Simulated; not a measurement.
# Tl2, r2SCAN: a self-consistent calculation at fixed positions

Program: an electronic-structure code (development build), plane waves with its own PAW datasets. The cell is a known structure type with other elements put in, at an estimated volume. It was generated, and needn't be a real material.

## Input

Lengths are in Å, energies in eV and positions fractional. Keys for the starting density, mixing and convergence are left out.

```yaml
crystal:
  lattice:
    - [3.3435873, 3.02332427, 0.01607988]
    - [3.35032675, -3.03067666, 0.04779818]
    - [1.12167211, 0.01480018, -3.08459119]
  atoms:
    - { symbol: Tl, position: [0.247092, 0.290281, 0.813473] }
    - { symbol: Tl, position: [0.676119, 0.697905, 0.255976] }
kpoints:
  mp_grid: { grid: [4, 4, 6], shift: [0.0, 0.5, 0.0] }
magnetization:
  spin_polarized: false
scf:
  occupations: { method: fermi_dirac }
  lower_state_search: "off"
hamiltonian:
  pseudopotentials: { kind: paw }
  xc: r2scan
basis:
  ecutwfc: 500
```

## Result

- Free energy: -22916.7801 eV per cell, -11458.3900 eV per atom (its zero depends on the PAW datasets)
- Energy extrapolated to zero smearing: -22916.7618 eV per cell
- Valence electrons: 26
- k-points at the start of the run: 48
- Spin: not polarised

Electrons near each atom are the smooth valence density's integral over a sphere (radii in Å: Tl 1.40). The spheres may overlap, only waves up to 11 Å⁻¹ are summed, and the values aren't ionic charges.

| Atom | Electrons |
|---|---|
| Tl 1 | 11.29 |
| Tl 2 | 11.29 |

Long-wave Fourier components of the smooth valence density, as its integral over the cell times exp(-iG·r), in electrons:

| h k l | d, Å | Re | Im |
|---|---|---|---|
| 0 1 0 | 4.382 | -5.36 | -0.20 |
| 1 0 0 | 4.357 | -4.01 | -0.99 |
| 1 1 0 | 3.156 | -12.2 | -3.48 |
| 0 0 1 | 3.095 | 2.49 | -0.55 |
| 1 -1 0 | 3.027 | 13.7 | 2.83 |
| 1 0 1 | 2.864 | 12.1 | 0.28 |
| 0 1 1 | 2.845 | 11.4 | -2.08 |
| 1 1 1 | 2.705 | -7.83 | -0.47 |
| 0 1 -1 | 2.298 | -9.31 | -2.43 |
| 1 0 -1 | 2.281 | -8.56 | -4.24 |
| 0 2 0 | 2.191 | -7.51 | -0.56 |
| 2 0 0 | 2.179 | -7.12 | -3.73 |
| 1 -1 1 | 2.175 | 0.97 | -0.01 |
| 1 -1 -1 | 2.153 | 1.93 | 0.86 |

This state isn't known to be the ground state.
